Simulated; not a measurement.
# Ba2Ti2O6, r2SCAN: a self-consistent calculation at fixed positions

Program: an electronic-structure code (development build), plane waves with its own PAW datasets. The cell matches entry 2100862 of the Crystallography Open Database, at 0.985 times its volume per atom.

## Input

Lengths are in Å, energies in eV and positions fractional. Keys for the starting density, mixing and convergence are left out.

```yaml
crystal:
  lattice:
    - [3.985726, 3.985726, 0.0]
    - [0.0, 3.985726, 3.985726]
    - [3.985726, 0.0, 3.985726]
  atoms:
    - { symbol: Ba, position: [0.25, 0.25, 0.25] }
    - { symbol: Ba, position: [0.75, 0.75, 0.75] }
    - { symbol: Ti, position: [0.0, 0.0, 0.0], spin: 2.0 }
    - { symbol: Ti, position: [0.5, 0.5, 0.5], spin: 2.0 }
    - { symbol: O, position: [0.25, 0.75, 0.25] }
    - { symbol: O, position: [0.75, 0.25, 0.75] }
    - { symbol: O, position: [0.25, 0.25, 0.75] }
    - { symbol: O, position: [0.75, 0.75, 0.25] }
    - { symbol: O, position: [0.25, 0.75, 0.75] }
    - { symbol: O, position: [0.75, 0.25, 0.25] }
kpoints:
  mp_grid: { grid: [4, 4, 4], shift: [0.0, 0.0, 0.0] }
magnetization:
  spin_polarized: true
scf:
  occupations: { method: fermi_dirac }
  lower_state_search: "off"
hamiltonian:
  pseudopotentials: { kind: paw }
  xc: r2scan
total_charge: -2
basis:
  ecutwfc: 500
```

## Result

- Free energy: -20340.4163 eV per cell, -2034.0416 eV per atom (its zero depends on the PAW datasets)
- Valence electrons: 82
- Spin: collinear
- Total spin moment of the cell: about 1.6 μB

Electrons near each atom are the smooth valence density's integral over a sphere (radii in Å: Ba 1.40, Ti 1.40, O 0.95). The spheres may overlap, only waves up to 11 Å⁻¹ are summed, and the values aren't ionic charges. The spin moments are the program's own, from other spheres that don't overlap.

| Atom | Electrons | Spin moment, μB |
|---|---|---|
| Ba 1 | 7.55 | 0.01 |
| Ba 2 | 7.55 | 0.01 |
| Ti 3 | 12.06 | 0.52 |
| Ti 4 | 12.06 | 0.52 |
| O 5 | 5.82 | 0.00 |
| O 6 | 5.82 | 0.00 |
| O 7 | 5.82 | 0.00 |
| O 8 | 5.82 | 0.00 |
| O 9 | 5.82 | 0.00 |
| O 10 | 5.82 | 0.00 |

Long-wave Fourier components of the smooth valence density, as its integral over the cell times exp(-iG·r), in electrons:

| h k l | d, Å | Re | Im |
|---|---|---|---|
| 0 1 1 | 3.986 | 17.5 | 0.00 |
| 1 0 1 | 3.986 | 17.5 | 0.00 |
| 1 1 0 | 3.986 | 17.5 | 0.00 |
| 1 2 1 | 2.818 | 11.1 | 0.00 |
| 2 1 1 | 2.818 | 11.1 | 0.00 |
| 0 1 -1 | 2.818 | 11.1 | 0.00 |
| 1 0 -1 | 2.818 | 11.1 | 0.00 |
| 1 1 2 | 2.818 | 11.1 | 0.00 |
| 1 -1 0 | 2.818 | 11.1 | 0.00 |
| 0 0 2 | 2.301 | -14.1 | 0.00 |
| 0 2 0 | 2.301 | -14.1 | 0.00 |
| 2 0 0 | 2.301 | -14.1 | 0.00 |
| 2 2 2 | 2.301 | -14.1 | 0.00 |
| 0 2 2 | 1.993 | 29.7 | 0.00 |

This state isn't known to be the ground state.
